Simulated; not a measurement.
# Te3FEu2, a composed functional: a self-consistent calculation at fixed positions

Program: an electronic-structure code (development build), plane waves with its own PAW datasets. The cell is a crystal's, with a point defect. It was generated, and needn't be a real material.

## Input

Lengths are in Å, energies in eV and positions fractional. Keys for the starting density, mixing and convergence are left out.

```yaml
crystal:
  lattice:
    - [4.417262, 0.000723, 0.00121]
    - [0.000723, 4.414994, -0.002771]
    - [0.002478, -0.005676, 9.055042]
  atoms:
    - { symbol: Te, position: [0.005011, 0.550064, 0.318392] }
    - { symbol: Te, position: [0.575373, 0.945054, 0.71004] }
    - { symbol: Te, position: [0.961717, 0.023292, 0.962722] }
    - { symbol: F, position: [0.555079, 0.492299, 0.994149] }
    - { symbol: Eu, position: [0.999086, 0.473014, 0.743411] }
    - { symbol: Eu, position: [0.500061, 0.985512, 0.309054] }
kpoints:
  mp_grid: { grid: [4, 4, 2], shift: [0.0, 0.0, 0.5] }
magnetization:
  spin_polarized: false
scf:
  occupations: { method: fermi_dirac }
  lower_state_search: "off"
hamiltonian:
  pseudopotentials: { kind: paw }
  xc:
    exchange: { pbe: { weight: 1.0, kappa: 1.157, mu: 0.1625 } }
    correlation: pbesol
basis:
  ecutwfc: 420
```

## Result

- Free energy: -39051.2700 eV per cell, -6508.5450 eV per atom (its zero depends on the PAW datasets)
- Energy extrapolated to zero smearing: -39050.4062 eV per cell
- Valence electrons: 89
- k-points at the start of the run: 16
- Spin: not polarised

Electrons near each atom are the smooth valence density's integral over a sphere (radii in Å: Te 1.40, F 0.96, Eu 1.40). The spheres may overlap, only waves up to 11 Å⁻¹ are summed, and the values aren't ionic charges.

| Atom | Electrons |
|---|---|
| Te 1 | 14.23 |
| Te 2 | 14.23 |
| Te 3 | 14.09 |
| F 4 | 6.59 |
| Eu 5 | 14.84 |
| Eu 6 | 14.71 |

Long-wave Fourier components of the smooth valence density, as its integral over the cell times exp(-iG·r), in electrons:

| h k l | d, Å | Re | Im |
|---|---|---|---|
| 0 0 1 | 9.055 | 5.18 | 5.67 |
| 0 0 2 | 4.527 | -23.5 | 17.1 |
| 1 0 0 | 4.417 | 7.40 | 10.4 |
| 0 1 0 | 4.415 | 5.50 | 4.95 |
| 1 0 1 | 3.971 | 0.35 | 8.31 |
| 0 1 -1 | 3.970 | -0.03 | -5.16 |
| 1 0 -1 | 3.969 | 12.8 | -1.19 |
| 0 1 1 | 3.966 | 5.80 | -4.33 |
| 0 1 -2 | 3.163 | 4.18 | -5.46 |
| 1 0 2 | 3.163 | 3.12 | 8.22 |
| 1 0 -2 | 3.161 | 0.41 | -7.85 |
| 0 1 2 | 3.159 | 2.61 | -5.39 |
| 1 1 0 | 3.123 | -23.3 | 1.20 |
| 1 -1 0 | 3.122 | -21.4 | 8.40 |

This state isn't known to be the ground state.
